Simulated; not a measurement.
# Ti2Sm2Ge2, PBE +U: a self-consistent calculation at fixed positions

Program: an electronic-structure code (development build), plane waves with its own PAW datasets. The cell is strained, with displaced atoms. It was generated, and needn't be a real material.

## Input

Lengths are in Å, energies in eV and positions fractional. Keys for the starting density, mixing and convergence are left out.

```yaml
crystal:
  lattice:
    - [4.193197, 0.039139, -0.066724]
    - [0.039139, 4.276448, -0.007263]
    - [-0.126883, -0.01381, 7.222505]
  atoms:
    - { symbol: Ti, position: [0.742169, 0.268266, 0.996732], spin: 1.0 }
    - { symbol: Ti, position: [0.232565, 0.762899, 0.998558], spin: 1.0 }
    - { symbol: Sm, position: [0.250622, 0.229949, 0.67331], spin: 5.0 }
    - { symbol: Sm, position: [0.730873, 0.736564, 0.333878], spin: 5.0 }
    - { symbol: Ge, position: [0.256943, 0.24867, 0.312808] }
    - { symbol: Ge, position: [0.755982, 0.747093, 0.714885] }
kpoints:
  mp_grid: { grid: [4, 4, 3], shift: [0.0, 0.0, 0.5] }
magnetization:
  spin_polarized: true
scf:
  occupations: { method: gaussian, width: 0.0293 }
hamiltonian:
  pseudopotentials: { kind: paw }
  xc: pbe
  hubbard:
    projectors: atomic
    sites:
      - { species: Sm, l: f, u_eff: 4.87 }
      - { species: Ti, l: d, u_eff: 1.37 }
basis:
  ecutwfc: 420
```

## Result

- Free energy: -30074.8062 eV per cell, -5012.4677 eV per atom (its zero depends on the PAW datasets)
- Energy extrapolated to zero smearing: -30074.8054 eV per cell
- Valence electrons: 84
- k-points at the start of the run: 26
- Spin: collinear
- Total spin moment of the cell: about 16.2 μB

Electrons near each atom are the smooth valence density's integral over a sphere (radii in Å: Ti 1.40, Sm 1.40, Ge 1.40). The spheres may overlap, only waves up to 11 Å⁻¹ are summed, and the values aren't ionic charges. The spin moments are the program's own, from other spheres that don't overlap.

| Atom | Electrons | Spin moment, μB |
|---|---|---|
| Ti 1 | 10.73 | 1.57 |
| Ti 2 | 10.74 | 1.51 |
| Sm 3 | 14.03 | 5.66 |
| Sm 4 | 13.97 | 5.71 |
| Ge 5 | 13.10 | -0.08 |
| Ge 6 | 13.13 | -0.09 |

Long-wave Fourier components of the smooth valence density, as its integral over the cell times exp(-iG·r), in electrons:

| h k l | d, Å | Re | Im |
|---|---|---|---|
| 0 0 1 | 7.220 | 0.09 | 1.32 |
| 0 1 0 | 4.276 | 0.05 | 0.08 |
| 1 0 0 | 4.191 | -0.94 | -0.03 |
| 0 1 -1 | 3.684 | 1.83 | -0.25 |
| 1 0 -1 | 3.678 | 3.68 | -0.43 |
| 0 1 1 | 3.674 | -2.73 | 3.03 |
| 0 0 2 | 3.610 | -11.7 | 4.07 |
| 1 0 1 | 3.573 | -1.27 | 3.30 |
| 1 1 0 | 3.021 | -22.3 | -2.59 |
| 1 -1 0 | 2.966 | 22.4 | -4.39 |
| 1 1 -1 | 2.813 | 27.7 | 1.44 |
| 1 0 -2 | 2.781 | 4.28 | 0.05 |
| 1 -1 -1 | 2.764 | -28.0 | -2.19 |
| 0 1 -2 | 2.763 | 2.62 | 0.09 |

This state isn't known to be the ground state. An open f shell has many self-consistent states, and a run often ends in a higher one.
